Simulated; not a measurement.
# Hf3TaO5F, PBE: a self-consistent calculation at fixed positions

Program: an electronic-structure code (development build), plane waves with its own PAW datasets. The cell is a crystal's, with a point defect. It was generated, and needn't be a real material.

## Input

Lengths are in Å, energies in eV and positions fractional. Keys for the starting density, mixing and convergence are left out.

```yaml
crystal:
  lattice:
    - [0.025909, 3.704505, 3.9752]
    - [3.93727, 0.038167, 3.962942]
    - [3.95659, 3.711567, 0.018847]
  atoms:
    - { symbol: Hf, position: [0.496741, 0.517022, 0.510268] }
    - { symbol: Ta, position: [0.993145, 0.022918, 0.977706] }
    - { symbol: O, position: [0.750381, 0.232672, 0.263025] }
    - { symbol: O, position: [0.263987, 0.734941, 0.252903] }
    - { symbol: O, position: [0.241225, 0.756247, 0.757261] }
    - { symbol: F, position: [0.743807, 0.234786, 0.764585] }
    - { symbol: O, position: [0.241263, 0.249611, 0.765802] }
    - { symbol: O, position: [0.75522, 0.744322, 0.263553] }
    - { symbol: Hf, position: [0.22201, 0.249778, 0.26639] }
    - { symbol: Hf, position: [0.730326, 0.750873, 0.75279] }
kpoints:
  mp_grid: { grid: [4, 4, 4], shift: [0.0, 0.0, 0.5] }
magnetization:
  spin_polarized: false
scf:
  occupations: { method: fermi_dirac }
  lower_state_search: "off"
hamiltonian:
  pseudopotentials: { kind: paw }
  xc: pbe
basis:
  ecutwfc: 420
```

## Result

- Free energy: -60739.7671 eV per cell, -6073.9767 eV per atom (its zero depends on the PAW datasets)
- Energy extrapolated to zero smearing: -60739.6441 eV per cell
- Valence electrons: 128
- k-points at the start of the run: 32
- Spin: not polarised

Electrons near each atom are the smooth valence density's integral over a sphere (radii in Å: Hf 1.40, Ta 1.40, O 0.95, F 0.96). The spheres may overlap, only waves up to 11 Å⁻¹ are summed, and the values aren't ionic charges.

| Atom | Electrons |
|---|---|
| Hf 1 | 25.74 |
| Ta 2 | 13.01 |
| O 3 | 5.76 |
| O 4 | 5.90 |
| O 5 | 5.86 |
| F 6 | 7.11 |
| O 7 | 5.81 |
| O 8 | 5.80 |
| Hf 9 | 23.81 |
| Hf 10 | 23.81 |

Long-wave Fourier components of the smooth valence density, as its integral over the cell times exp(-iG·r), in electrons:

| h k l | d, Å | Re | Im |
|---|---|---|---|
| 1 1 1 | 4.484 | -11.0 | 4.52 |
| 0 0 1 | 4.455 | -13.5 | 3.69 |
| 1 0 0 | 4.443 | -10.9 | 1.08 |
| 0 1 0 | 4.423 | -11.1 | 0.02 |
| 1 1 0 | 3.959 | -0.24 | -7.45 |
| 0 1 1 | 3.934 | -0.73 | -1.03 |
| 1 0 1 | 3.689 | -2.40 | -3.23 |
| 1 2 1 | 2.793 | 47.5 | -0.91 |
| 1 0 -1 | 2.788 | 47.3 | 6.43 |
| 2 1 1 | 2.710 | 44.2 | 6.62 |
| 1 1 2 | 2.707 | 44.5 | -1.89 |
| 0 1 -1 | 2.688 | 44.6 | -1.96 |
| 1 -1 0 | 2.675 | 44.2 | 9.01 |
| 2 2 1 | 2.379 | -9.53 | 3.91 |

This state isn't known to be the ground state.
